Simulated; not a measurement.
# Sm2Bi2, PBE: a self-consistent calculation at fixed positions

Program: an electronic-structure code (development build), plane waves with its own PAW datasets. The cell is strained, with displaced atoms. It was generated, and needn't be a real material.

## Input

Lengths are in Å, energies in eV and positions fractional. Keys for the starting density, mixing and convergence are left out.

```yaml
crystal:
  lattice:
    - [-3.195566, 6.432862, 3.175559]
    - [3.244091, -0.002558, 3.2292]
    - [3.245133, 3.243015, -0.003601]
  atoms:
    - { symbol: Sm, position: [0.000566, 0.003775, 0.989088] }
    - { symbol: Sm, position: [0.483424, 0.476056, 0.105531] }
    - { symbol: Bi, position: [0.219777, 0.667445, 0.579988] }
    - { symbol: Bi, position: [0.762618, 0.301313, 0.493908] }
kpoints:
  mp_grid: { grid: [3, 5, 5], shift: [0.0, 0.0, 0.0] }
magnetization:
  spin_polarized: false
scf:
  occupations: { method: fermi_dirac }
  lower_state_search: "off"
hamiltonian:
  pseudopotentials: { kind: paw }
  xc: pbe
basis:
  ecutwfc: 420
```

## Result

- Free energy: -41275.9880 eV per cell, -10318.9970 eV per atom (its zero depends on the PAW datasets)
- Energy extrapolated to zero smearing: -41275.1553 eV per cell
- Valence electrons: 62
- k-points at the start of the run: 38
- Spin: not polarised

Electrons near each atom are the smooth valence density's integral over a sphere (radii in Å: Sm 1.40, Bi 1.40). The spheres may overlap, only waves up to 11 Å⁻¹ are summed, and the values aren't ionic charges.

| Atom | Electrons |
|---|---|
| Sm 1 | 13.75 |
| Sm 2 | 13.64 |
| Bi 3 | 13.09 |
| Bi 4 | 13.02 |

Long-wave Fourier components of the smooth valence density, as its integral over the cell times exp(-iG·r), in electrons:

| h k l | d, Å | Re | Im |
|---|---|---|---|
| 1 0 0 | 7.391 | 3.69 | -1.31 |
| 1 0 1 | 3.911 | 4.36 | 5.94 |
| 0 1 1 | 3.909 | 4.42 | 5.35 |
| 0 1 0 | 3.898 | -8.10 | -2.68 |
| 0 0 1 | 3.738 | 0.21 | -1.35 |
| 1 -1 0 | 3.737 | 2.04 | 0.54 |
| 1 1 1 | 3.733 | 1.21 | -2.24 |
| 2 0 0 | 3.696 | 1.82 | -0.01 |
| 1 -1 -1 | 3.232 | 33.6 | 8.11 |
| 2 0 1 | 3.230 | 34.5 | -5.55 |
| 1 1 0 | 3.217 | 32.4 | 4.28 |
| 2 -1 0 | 2.961 | 2.39 | -0.31 |
| 1 0 -1 | 2.958 | -3.50 | -8.34 |
| 2 1 1 | 2.953 | -5.94 | 3.07 |

This state isn't known to be the ground state.
